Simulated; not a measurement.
# Sn2S2Ni3, PBE with spin-orbit coupling: a self-consistent calculation at fixed positions

Program: an electronic-structure code (development build), plane waves with its own PAW datasets. The cell is strained, with displaced atoms. It was generated, and needn't be a real material.

## Input

Lengths are in Å, energies in eV and positions fractional. Keys for the starting density, mixing and convergence are left out.

```yaml
crystal:
  lattice:
    - [5.638655, -0.03297, -0.065182]
    - [2.732431, 4.80576, -0.006781]
    - [2.698054, 1.592639, 4.476971]
  atoms:
    - { symbol: Sn, position: [0.515316, 0.536395, 0.423439] }
    - { symbol: S, position: [0.211126, 0.228605, 0.186788] }
    - { symbol: S, position: [0.839378, 0.731557, 0.744788] }
    - { symbol: Sn, position: [0.026613, 0.942078, 0.010851] }
    - { symbol: Ni, position: [0.028277, 0.521873, 0.473679], spin: 2, spin_axis: [0.49375, 0.29146, 0.8193] }
    - { symbol: Ni, position: [0.511434, 0.022629, 0.466732], spin: 2, spin_axis: [0.49375, 0.29146, 0.8193] }
    - { symbol: Ni, position: [0.535483, 0.484572, 0.938461], spin: 2, spin_axis: [0.49375, 0.29146, 0.8193] }
kpoints:
  mp_grid: { grid: [4, 4, 4], shift: [0.5, 0.0, 0.5] }
magnetization:
  noncollinear: true
  spin_orbit: true
scf:
  occupations: { method: fermi_dirac }
hamiltonian:
  pseudopotentials: { kind: paw_fr }
  xc: pbe
basis:
  ecutwfc: 420
```

## Result

- Free energy: -31378.4988 eV per cell, -4482.6427 eV per atom (its zero depends on the PAW datasets)
- Energy extrapolated to zero smearing: -31378.4330 eV per cell
- Valence electrons: 94
- k-points at the start of the run: 64
- Spin: spinor wavefunctions, with every site's spin moment under 0.01 μB

Electrons near each atom are the smooth valence density's integral over a sphere (radii in Å: Sn 1.40, S 1.32, Ni 1.38). The spheres may overlap, only waves up to 11 Å⁻¹ are summed, and the values aren't ionic charges.

| Atom | Electrons |
|---|---|
| Sn 1 | 12.15 |
| S 2 | 5.33 |
| S 3 | 5.74 |
| Sn 4 | 12.19 |
| Ni 5 | 18.26 |
| Ni 6 | 17.60 |
| Ni 7 | 17.73 |

Long-wave Fourier components of the smooth valence density, as its integral over the cell times exp(-iG·r), in electrons:

| h k l | d, Å | Re | Im |
|---|---|---|---|
| 1 0 0 | 4.665 | -12.5 | 0.55 |
| 0 1 0 | 4.533 | -16.0 | 4.58 |
| 1 1 1 | 4.501 | 41.9 | 0.49 |
| 0 0 1 | 4.500 | -13.7 | -5.20 |
| 1 1 0 | 3.966 | -1.91 | 5.07 |
| 0 1 1 | 3.933 | -1.22 | -4.73 |
| 1 0 1 | 3.917 | -2.50 | 0.82 |
| 1 0 -1 | 2.823 | 7.64 | 1.75 |
| 1 -1 0 | 2.821 | 4.45 | -8.62 |
| 2 1 1 | 2.817 | 3.98 | -3.53 |
| 1 2 1 | 2.764 | 5.76 | 1.51 |
| 0 1 -1 | 2.758 | 4.53 | 2.12 |
| 1 1 2 | 2.732 | 0.93 | 11.0 |
| 2 1 0 | 2.423 | -12.2 | 9.81 |

This state isn't known to be the ground state.
